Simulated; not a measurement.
# Al4Sn4SbIr2Mg, a composed functional: a self-consistent calculation at fixed positions

Program: an electronic-structure code (development build), plane waves with its own PAW datasets. The cell is a stack of two films. It was generated, and needn't be a real material.

## Input

Lengths are in Å, energies in eV and positions fractional. Keys for the starting density, mixing and convergence are left out.

```yaml
crystal:
  lattice:
    - [4.31038, -0.013454, -0.028482]
    - [2.143538, 3.712379, -0.006023]
    - [-0.115508, 0.038482, 17.321936]
  atoms:
    - { symbol: Al, position: [0.385066, 0.949485, 0.078093] }
    - { symbol: Al, position: [0.657493, 0.339293, 0.260407] }
    - { symbol: Al, position: [0.003511, 0.655634, 0.447635] }
    - { symbol: Al, position: [0.277974, 0.02724, 0.646394] }
    - { symbol: Sn, position: [0.640805, 0.344024, 0.121425] }
    - { symbol: Sn, position: [0.012781, 0.681888, 0.313257] }
    - { symbol: Sn, position: [0.342757, 0.959331, 0.490567] }
    - { symbol: Sn, position: [0.663726, 0.405066, 0.693874] }
    - { symbol: Sb, position: [0.485401, 0.308306, 0.919346] }
    - { symbol: Ir, position: [0.210207, 0.883854, 0.844993] }
    - { symbol: Ir, position: [0.880862, 0.514662, 0.965347] }
    - { symbol: Mg, position: [0.940331, 0.542297, 0.793601] }
kpoints:
  mp_grid: { grid: [5, 5, 1], shift: [0.5, 0.5, 0.0] }
magnetization:
  spin_polarized: false
scf:
  occupations: { method: fermi_dirac }
  lower_state_search: "off"
hamiltonian:
  pseudopotentials: { kind: paw }
  xc: { exchange: { pbe: 0.56, b88: 0.44 }, correlation: lyp }
basis:
  ecutwfc: 420
```

## Result

- Free energy: -58560.8027 eV per cell, -4880.0669 eV per atom (its zero depends on the PAW datasets)
- Energy extrapolated to zero smearing: -58560.7024 eV per cell
- Valence electrons: 127
- k-points at the start of the run: 13
- Spin: not polarised

Electrons near each atom are the smooth valence density's integral over a sphere (radii in Å: Al 1.40, Sn 1.40, Sb 1.40, Ir 1.40, Mg 1.40). The spheres may overlap, only waves up to 11 Å⁻¹ are summed, and the values aren't ionic charges.

| Atom | Electrons |
|---|---|
| Al 1 | 2.20 |
| Al 2 | 2.26 |
| Al 3 | 2.42 |
| Al 4 | 2.19 |
| Sn 5 | 12.61 |
| Sn 6 | 12.57 |
| Sn 7 | 12.47 |
| Sn 8 | 12.58 |
| Sb 9 | 13.52 |
| Ir 10 | 16.04 |
| Ir 11 | 16.11 |
| Mg 12 | 9.47 |

Long-wave Fourier components of the smooth valence density, as its integral over the cell times exp(-iG·r), in electrons:

| h k l | d, Å | Re | Im |
|---|---|---|---|
| 0 0 1 | 17.321 | 25.3 | 21.1 |
| 0 0 2 | 8.660 | 2.56 | 25.0 |
| 0 0 3 | 5.774 | -5.39 | 5.30 |
| 0 0 4 | 4.330 | -1.09 | 5.63 |
| 1 0 0 | 3.739 | 1.44 | 4.52 |
| 1 1 0 | 3.719 | 7.14 | -8.89 |
| 0 1 0 | 3.719 | -21.4 | -0.55 |
| 1 0 -1 | 3.665 | -2.47 | 14.3 |
| 1 0 1 | 3.645 | 3.55 | 9.86 |
| 1 1 -1 | 3.643 | -10.6 | 0.27 |
| 0 1 1 | 3.639 | -16.4 | -16.1 |
| 0 1 -1 | 3.633 | -23.0 | -8.46 |
| 1 1 1 | 3.629 | 20.8 | 8.18 |
| 0 0 5 | 3.464 | -27.8 | 7.91 |

This state isn't known to be the ground state.
